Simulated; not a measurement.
# O2Nd2S, PBE with spin-orbit coupling: a self-consistent calculation at fixed positions

Program: an electronic-structure code (development build), plane waves with its own PAW datasets. The cell is a known structure type with other elements put in, at an estimated volume. It was generated, and needn't be a real material.

## Input

Lengths are in Å, energies in eV and positions fractional. Keys for the starting density, mixing and convergence are left out.

```yaml
crystal:
  lattice:
    - [1.915747, 3.318168, 0.0]
    - [-1.915747, 3.318168, 0.0]
    - [0.0, 0.0, 6.630246]
  atoms:
    - { symbol: O, position: [0.3333, 0.3334, 0.372] }
    - { symbol: O, position: [0.6667, 0.6666, 0.628] }
    - { symbol: Nd, position: [0.6667, 0.6666, 0.268], spin: 3, spin_axis: [0.14061, -0.97563, -0.16846] }
    - { symbol: Nd, position: [0.3333, 0.3334, 0.732], spin: 3, spin_axis: [0.14061, -0.97563, -0.16846] }
    - { symbol: S, position: [0.0, 0.0, 0.0] }
kpoints:
  mp_grid: { grid: [5, 5, 3], shift: [0.0, 0.0, 0.5] }
magnetization:
  noncollinear: true
  spin_orbit: true
scf:
  occupations: { method: cold, width: 0.0116 }
hamiltonian:
  pseudopotentials: { kind: paw_fr }
  xc: pbe
basis:
  ecutwfc: 420
```

## Result

- Free energy: -16723.1646 eV per cell, -3344.6329 eV per atom (its zero depends on the PAW datasets)
- Energy extrapolated to zero smearing: -16723.1646 eV per cell
- Valence electrons: 46
- k-points at the start of the run: 75 (the crystal's symmetry wasn't imposed)
- Spin: spinor wavefunctions
- Total spin moment of the cell: about (-0.1, -0.1, -5.8) μB

Electrons near each atom are the smooth valence density's integral over a sphere (radii in Å: O 0.95, Nd 1.40, S 1.32). The spheres may overlap, only waves up to 11 Å⁻¹ are summed, and the values aren't ionic charges. The spin moments are the program's own, under a smooth weight round each atom that overlaps its neighbours', so an atom can show some of a neighbour's spin and they needn't add up to the total.

| Atom | Electrons | Spin moment (x, y, z), μB |
|---|---|---|
| O 1 | 5.70 | 0.00, 0.00, -0.05 |
| O 2 | 5.70 | 0.00, 0.00, -0.06 |
| Nd 3 | 11.65 | -0.02, -0.06, -2.67 |
| Nd 4 | 11.65 | -0.03, -0.06, -2.69 |
| S 5 | 5.52 | 0.00, 0.00, 0.02 |

Long-wave Fourier components of the smooth valence density, as its integral over the cell times exp(-iG·r), in electrons:

| h k l | d, Å | Re | Im |
|---|---|---|---|
| 0 0 1 | 6.630 | -5.40 | 0.00 |
| 0 1 0 | 3.318 | -9.13 | 0.00 |
| 1 0 0 | 3.318 | -9.12 | 0.00 |
| 1 1 0 | 3.318 | -9.12 | 0.00 |
| 0 0 2 | 3.315 | -11.6 | -0.01 |
| 0 1 1 | 2.967 | 12.1 | 0.00 |
| 0 1 -1 | 2.967 | 1.04 | 0.00 |
| 1 0 1 | 2.967 | 12.1 | 0.00 |
| 1 0 -1 | 2.967 | 1.03 | 0.00 |
| 1 1 1 | 2.967 | 1.03 | 0.00 |
| 1 1 -1 | 2.967 | 12.1 | 0.00 |
| 0 1 2 | 2.345 | 10.7 | 0.01 |
| 0 1 -2 | 2.345 | 1.41 | 0.00 |
| 1 0 2 | 2.345 | 10.7 | 0.01 |

This state isn't known to be the ground state. An open f shell has many self-consistent states, and a run often ends in a higher one.
